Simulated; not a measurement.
# LiBa2OsO6Au2Tl4, a composed functional: a self-consistent calculation at fixed positions

Program: an electronic-structure code (development build), plane waves with its own PAW datasets. The cell is a stack of two films. It was generated, and needn't be a real material.

## Input

Lengths are in Å, energies in eV and positions fractional. Keys for the starting density, mixing and convergence are left out.

```yaml
crystal:
  lattice:
    - [5.749419, -0.002009, -0.006389]
    - [-2.756102, 4.949293, -0.003297]
    - [-0.01153, -0.013446, 10.411579]
  atoms:
    - { symbol: Li, position: [0.255781, 0.806077, 0.385606] }
    - { symbol: Ba, position: [0.582521, 0.476714, 0.278659] }
    - { symbol: Ba, position: [0.253269, 0.801263, 0.057686] }
    - { symbol: Os, position: [0.92203, 0.148706, 0.171018] }
    - { symbol: O, position: [0.22221, 0.28876, 0.059157] }
    - { symbol: O, position: [0.090139, 0.460555, 0.270559] }
    - { symbol: O, position: [0.609067, 0.983007, 0.26821] }
    - { symbol: O, position: [0.773217, 0.831573, 0.058867] }
    - { symbol: O, position: [0.057971, 0.985288, 0.266048] }
    - { symbol: O, position: [0.757948, 0.295619, 0.067847] }
    - { symbol: Au, position: [0.470913, 0.729286, 0.629516] }
    - { symbol: Au, position: [0.458765, 0.227094, 0.629611] }
    - { symbol: Tl, position: [0.283751, 0.388147, 0.878023] }
    - { symbol: Tl, position: [0.966957, 0.730805, 0.716086] }
    - { symbol: Tl, position: [0.638643, 0.059646, 0.87418] }
    - { symbol: Tl, position: [0.970259, 0.223198, 0.538788] }
kpoints:
  mp_grid: { grid: [4, 4, 2], shift: [0.0, 0.0, 0.0] }
magnetization:
  spin_polarized: false
scf:
  occupations: { method: fermi_dirac }
  lower_state_search: "off"
hamiltonian:
  pseudopotentials: { kind: paw }
  xc: { exchange: r2scan, correlation: pbe }
basis:
  ecutwfc: 500
```

## Result

- Free energy: -99092.5852 eV per cell, -6193.2866 eV per atom (its zero depends on the PAW datasets)
- Energy extrapolated to zero smearing: -99092.4606 eV per cell
- Valence electrons: 165
- k-points at the start of the run: 20
- Spin: not polarised

Electrons near each atom are the smooth valence density's integral over a sphere (radii in Å: Li 1.40, Ba 1.40, Os 1.40, O 0.95, Au 1.40, Tl 1.40). The spheres may overlap, only waves up to 11 Å⁻¹ are summed, and the values aren't ionic charges.

| Atom | Electrons |
|---|---|
| Li 1 | 2.73 |
| Ba 2 | 7.35 |
| Ba 3 | 7.47 |
| Os 4 | 16.41 |
| O 5 | 5.87 |
| O 6 | 5.77 |
| O 7 | 5.76 |
| O 8 | 5.69 |
| O 9 | 5.82 |
| O 10 | 5.77 |
| Au 11 | 17.85 |
| Au 12 | 17.84 |
| Tl 13 | 11.52 |
| Tl 14 | 11.27 |
| Tl 15 | 11.36 |
| Tl 16 | 11.22 |

Long-wave Fourier components of the smooth valence density, as its integral over the cell times exp(-iG·r), in electrons:

| h k l | d, Å | Re | Im |
|---|---|---|---|
| 0 0 1 | 10.412 | 4.13 | 7.09 |
| 0 0 2 | 5.206 | -14.2 | -39.0 |
| 1 0 0 | 5.022 | -7.05 | -0.67 |
| 0 1 0 | 4.948 | 11.7 | -18.6 |
| 1 -1 0 | 4.920 | 1.40 | 25.1 |
| 1 0 -1 | 4.529 | 1.75 | 30.5 |
| 1 0 1 | 4.518 | 19.5 | -21.8 |
| 0 1 -1 | 4.474 | 13.1 | 0.82 |
| 0 1 1 | 4.465 | -4.25 | -11.9 |
| 1 -1 -1 | 4.449 | -11.4 | 7.77 |
| 1 -1 1 | 4.447 | 11.9 | 6.36 |
| 1 0 -2 | 3.620 | -7.14 | -7.06 |
| 1 0 2 | 3.609 | 0.00 | -0.90 |
| 0 1 -2 | 3.591 | 0.51 | -4.46 |

This state isn't known to be the ground state.
